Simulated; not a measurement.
# Fe2O2Cl2, r2SCAN: a self-consistent calculation at fixed positions

Program: an electronic-structure code (development build), plane waves with its own PAW datasets. The cell matches entry 1010309 of the Crystallography Open Database, at 1.004 times its volume per atom.

## Input

Lengths are in Å, energies in eV and positions fractional. Keys for the starting density, mixing and convergence are left out.

```yaml
crystal:
  lattice:
    - [3.75509133, 0.0, 0.0]
    - [0.0, 7.96079362, 0.0]
    - [0.0, 0.0, 3.30448037]
  atoms:
    - { symbol: Fe, position: [0.0, 0.097, 0.5] }
    - { symbol: Fe, position: [0.5, 0.903, 0.0] }
    - { symbol: O, position: [0.0, 0.917, 0.0] }
    - { symbol: O, position: [0.5, 0.083, 0.5] }
    - { symbol: Cl, position: [0.0, 0.305, 0.0] }
    - { symbol: Cl, position: [0.5, 0.695, 0.5] }
kpoints:
  mp_grid: { grid: [5, 3, 5], shift: [0.5, 0.0, 0.5] }
magnetization:
  spin_polarized: true
scf:
  occupations: { method: fermi_dirac, width: 0.0167 }
hamiltonian:
  pseudopotentials: { kind: paw }
  xc: r2scan
basis:
  ecutwfc: 500
```

## Result

- Free energy: -12278.2515 eV per cell, -2046.3752 eV per atom (its zero depends on the PAW datasets)
- Energy extrapolated to zero smearing: -12278.2514 eV per cell
- Valence electrons: 58
- k-points at the start of the run: 18
- Spin: collinear
- Total spin moment of the cell: about 10.0 μB

Electrons near each atom are the smooth valence density's integral over a sphere (radii in Å: Fe 1.40, O 0.95, Cl 1.28). The spheres may overlap, only waves up to 11 Å⁻¹ are summed, and the values aren't ionic charges. The spin moments are the program's own, from other spheres that don't overlap.

| Atom | Electrons | Spin moment, μB |
|---|---|---|
| Fe 1 | 15.86 | 3.76 |
| Fe 2 | 15.86 | 3.76 |
| O 3 | 5.78 | 0.47 |
| O 4 | 5.78 | 0.47 |
| Cl 5 | 6.27 | 0.26 |
| Cl 6 | 6.27 | 0.26 |

Long-wave Fourier components of the smooth valence density, as its integral over the cell times exp(-iG·r), in electrons:

| h k l | d, Å | Re | Im |
|---|---|---|---|
| 0 1 0 | 7.961 | 30.2 | 0.00 |
| 0 2 0 | 3.980 | 6.51 | 0.00 |
| 1 1 0 | 3.396 | 0.00 | -16.4 |
| 1 -1 0 | 3.396 | 0.00 | 16.4 |
| 0 1 1 | 3.052 | 0.00 | 10.6 |
| 0 1 -1 | 3.052 | 0.00 | 10.6 |
| 1 2 0 | 2.731 | 0.00 | -8.91 |
| 1 -2 0 | 2.731 | 0.00 | 8.91 |
| 0 3 0 | 2.654 | -0.38 | 0.00 |
| 0 2 1 | 2.542 | 0.00 | 29.2 |
| 0 2 -1 | 2.542 | 0.00 | 29.2 |
| 1 0 1 | 2.481 | -7.06 | 0.00 |
| 1 0 -1 | 2.481 | -7.06 | 0.00 |
| 1 1 1 | 2.368 | -10.8 | 0.00 |

This state isn't known to be the ground state.
